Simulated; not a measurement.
# KEuO2, r2SCANh: a self-consistent calculation at fixed positions

Program: an electronic-structure code (development build), plane waves with its own PAW datasets. The cell is a known structure type with other elements put in, at an estimated volume. It was generated, and needn't be a real material.

## Input

Lengths are in Å, energies in eV and positions fractional. Keys for the starting density, mixing and convergence are left out.

```yaml
crystal:
  lattice:
    - [3.702639, 0.0, 0.0]
    - [-1.851319, 3.206585, 0.0]
    - [-1.851319, 1.068862, 6.241118]
  atoms:
    - { symbol: K, position: [0.0, 0.0, 0.0] }
    - { symbol: Eu, position: [0.5, 0.5, 0.5], spin: 7.0 }
    - { symbol: O, position: [0.24, 0.76, 0.72] }
    - { symbol: O, position: [0.76, 0.24, 0.28] }
kpoints:
  mp_grid: { grid: [6, 6, 3], shift: [0, 0, 0] }
magnetization:
  spin_polarized: true
scf:
  occupations: { method: fermi_dirac }
hamiltonian:
  pseudopotentials: { kind: paw }
  xc: r2scanh
basis:
  ecutwfc: 500
```

## Result

- Free energy: -11462.7702 eV per cell, -2865.6926 eV per atom (its zero depends on the PAW datasets)
- Energy extrapolated to zero smearing: -11462.7699 eV per cell
- Valence electrons: 38
- k-points at the start of the run: 34
- Spin: collinear
- Total spin moment of the cell: about 6.0 μB

Electrons near each atom are the smooth valence density's integral over a sphere (radii in Å: K 1.40, Eu 1.40, O 0.95). The spheres may overlap, only waves up to 11 Å⁻¹ are summed, and the values aren't ionic charges. The spin moments are the program's own, from other spheres that don't overlap.

| Atom | Electrons | Spin moment, μB |
|---|---|---|
| K 1 | 7.89 | 0.00 |
| Eu 2 | 14.51 | 6.10 |
| O 3 | 5.60 | -0.13 |
| O 4 | 5.60 | -0.13 |

Long-wave Fourier components of the smooth valence density, as the integral over the cell of the density times exp(-iG·r), in electrons:

| h k l | d, Å | Re | Im |
|---|---|---|---|
| 0 0 1 | 6.241 | -8.88 | 0.00 |
| 1 0 0 | 3.161 | -4.04 | 0.00 |
| 0 1 0 | 3.161 | -4.04 | 0.00 |
| 1 -1 -1 | 3.161 | -4.04 | 0.00 |
| 0 0 2 | 3.121 | 6.36 | 0.00 |
| 0 1 1 | 3.034 | 5.56 | 0.00 |
| 1 0 -1 | 3.034 | 5.56 | 0.00 |
| 1 -1 0 | 3.034 | 5.56 | 0.00 |
| 1 0 1 | 2.645 | 21.1 | 0.00 |
| 0 1 -1 | 2.645 | 21.1 | 0.00 |
| 1 -1 -2 | 2.645 | 21.1 | 0.00 |
| 1 0 -2 | 2.436 | -1.33 | 0.00 |
| 1 -1 1 | 2.436 | -1.33 | 0.00 |
| 0 1 2 | 2.436 | -1.33 | 0.00 |

This state isn't known to be the ground state.
